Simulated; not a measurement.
# LiCoO2, HSE06: a self-consistent calculation at fixed positions

Program: an electronic-structure code (development build), plane waves with its own PAW datasets. The cell matches entry 4505482 of the Crystallography Open Database, at 1.045 times its volume per atom.

## Input

Lengths are in Å, energies in eV and positions fractional. Keys for the starting density, mixing and convergence are left out.

```yaml
crystal:
  lattice:
    - [1.428215, 2.47374, 0.0]
    - [-1.428215, 2.47374, 0.0]
    - [0.0, -1.64916, 4.752805]
  atoms:
    - { symbol: Li, position: [0.0, 0.0, 0.0] }
    - { symbol: Co, position: [0.5, 0.5, 0.5], spin: 3.0 }
    - { symbol: O, position: [0.2397, 0.2397, 0.7191] }
    - { symbol: O, position: [0.7603, 0.7603, 0.2809] }
kpoints:
  mp_grid: { grid: [5, 5, 2], shift: [0, 0, 0] }
magnetization:
  spin_polarized: true
scf:
  occupations: { method: fermi_dirac, width: 0.0232 }
hamiltonian:
  pseudopotentials: { kind: paw }
  xc: hse06
basis:
  ecutwfc: 420
```

## Result

The hybrid ran on the mesh above. Its free energy and density were then corrected to a 7×7×4 mesh, by adding the change that a PBE run showed between the two meshes.

- Free energy: -6465.0470 eV per cell, -1616.2617 eV per atom (its zero depends on the PAW datasets)
- Valence electrons: 32
- k-points at the start of the run: 18
- Spin: collinear, with every site's spin moment under 0.01 μB

Electrons near each atom are the smooth valence density's integral over a sphere (radii in Å: Li 1.40, Co 1.39, O 0.95). The spheres may overlap, only waves up to 11 Å⁻¹ are summed, and the values aren't ionic charges.

| Atom | Electrons |
|---|---|
| Li 1 | 3.27 |
| Co 2 | 17.53 |
| O 3 | 5.75 |
| O 4 | 5.75 |

Long-wave Fourier components of the smooth valence density, as its integral over the cell times exp(-iG·r), in electrons:

| h k l | d, Å | Re | Im |
|---|---|---|---|
| 0 0 1 | 4.753 | -14.4 | 0.00 |
| 0 1 0 | 2.437 | -8.91 | 0.00 |
| 1 0 0 | 2.437 | -8.91 | 0.00 |
| 1 1 -1 | 2.437 | -8.91 | 0.00 |
| 0 0 2 | 2.376 | 5.64 | 0.00 |
| 0 1 -1 | 2.337 | 5.12 | 0.00 |
| 1 0 -1 | 2.337 | 5.12 | 0.00 |
| 1 1 0 | 2.337 | 5.12 | 0.00 |
| 0 1 1 | 2.032 | 17.1 | 0.00 |
| 1 0 1 | 2.032 | 17.1 | 0.00 |
| 1 1 -2 | 2.032 | 17.1 | 0.00 |
| 0 1 -2 | 1.869 | -5.86 | 0.00 |
| 1 0 -2 | 1.869 | -5.86 | 0.00 |
| 1 1 1 | 1.869 | -5.86 | 0.00 |

This state isn't known to be the ground state. A hybrid can settle in a wrong state on a partly filled d or f shell, so these values are doubtful.
